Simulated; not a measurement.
# Zn2Te2, BLYP: a self-consistent calculation at fixed positions

Program: an electronic-structure code (development build), plane waves with its own PAW datasets. The cell is a known structure type with other elements put in, then strained and with its atoms displaced. It was generated, and needn't be a real material.

## Input

Lengths are in Å, energies in eV and positions fractional. Keys for the starting density, mixing and convergence are left out.

```yaml
crystal:
  lattice:
    - [4.549016, 0.000571, 0.002391]
    - [-2.274013, 3.935653, -0.000419]
    - [0.003895, 0.001461, 7.40712]
  atoms:
    - { symbol: Zn, position: [0.36518, 0.675499, 0.994728] }
    - { symbol: Zn, position: [0.65396, 0.296822, 0.485362] }
    - { symbol: Te, position: [0.355612, 0.668182, 0.360627] }
    - { symbol: Te, position: [0.651538, 0.295086, 0.869958] }
kpoints:
  mp_grid: { grid: [5, 5, 3], shift: [0.0, 0.5, 0.0] }
magnetization:
  spin_polarized: false
scf:
  occupations: { method: fermi_dirac, width: 0.0569 }
  lower_state_search: "off"
hamiltonian:
  pseudopotentials: { kind: paw }
  xc: blyp
basis:
  ecutwfc: 420
```

## Result

- Free energy: -20653.4022 eV per cell, -5163.3505 eV per atom (its zero depends on the PAW datasets)
- Energy extrapolated to zero smearing: -20653.4022 eV per cell
- Valence electrons: 56
- k-points at the start of the run: 38
- Spin: not polarised

Electrons near each atom are the smooth valence density's integral over a sphere (radii in Å: Zn 1.40, Te 1.40). The spheres may overlap, only waves up to 11 Å⁻¹ are summed, and the values aren't ionic charges.

| Atom | Electrons |
|---|---|
| Zn 1 | 11.07 |
| Zn 2 | 11.01 |
| Te 3 | 14.16 |
| Te 4 | 14.14 |

Long-wave Fourier components of the smooth valence density, as the integral over the cell of the density times exp(-iG·r), in electrons:

| h k l | d, Å | Re | Im |
|---|---|---|---|
| 0 0 1 | 7.407 | 0.69 | -1.20 |
| 1 0 0 | 3.939 | -25.4 | 1.01 |
| 1 -1 0 | 3.938 | -21.0 | 3.00 |
| 0 1 0 | 3.936 | -15.9 | -1.65 |
| 0 0 2 | 3.704 | 15.7 | 24.2 |
| 1 0 1 | 3.479 | -12.7 | -2.15 |
| 1 -1 1 | 3.478 | 13.0 | 2.24 |
| 1 0 -1 | 3.476 | 10.9 | -3.76 |
| 0 1 1 | 3.476 | 13.3 | 5.77 |
| 1 -1 -1 | 3.476 | -12.3 | 4.76 |
| 0 1 -1 | 3.475 | -13.6 | 1.88 |
| 1 0 2 | 2.700 | -9.53 | -9.99 |
| 1 -1 2 | 2.699 | -7.27 | -9.30 |
| 0 1 2 | 2.698 | -3.12 | -8.35 |

This state isn't known to be the ground state.
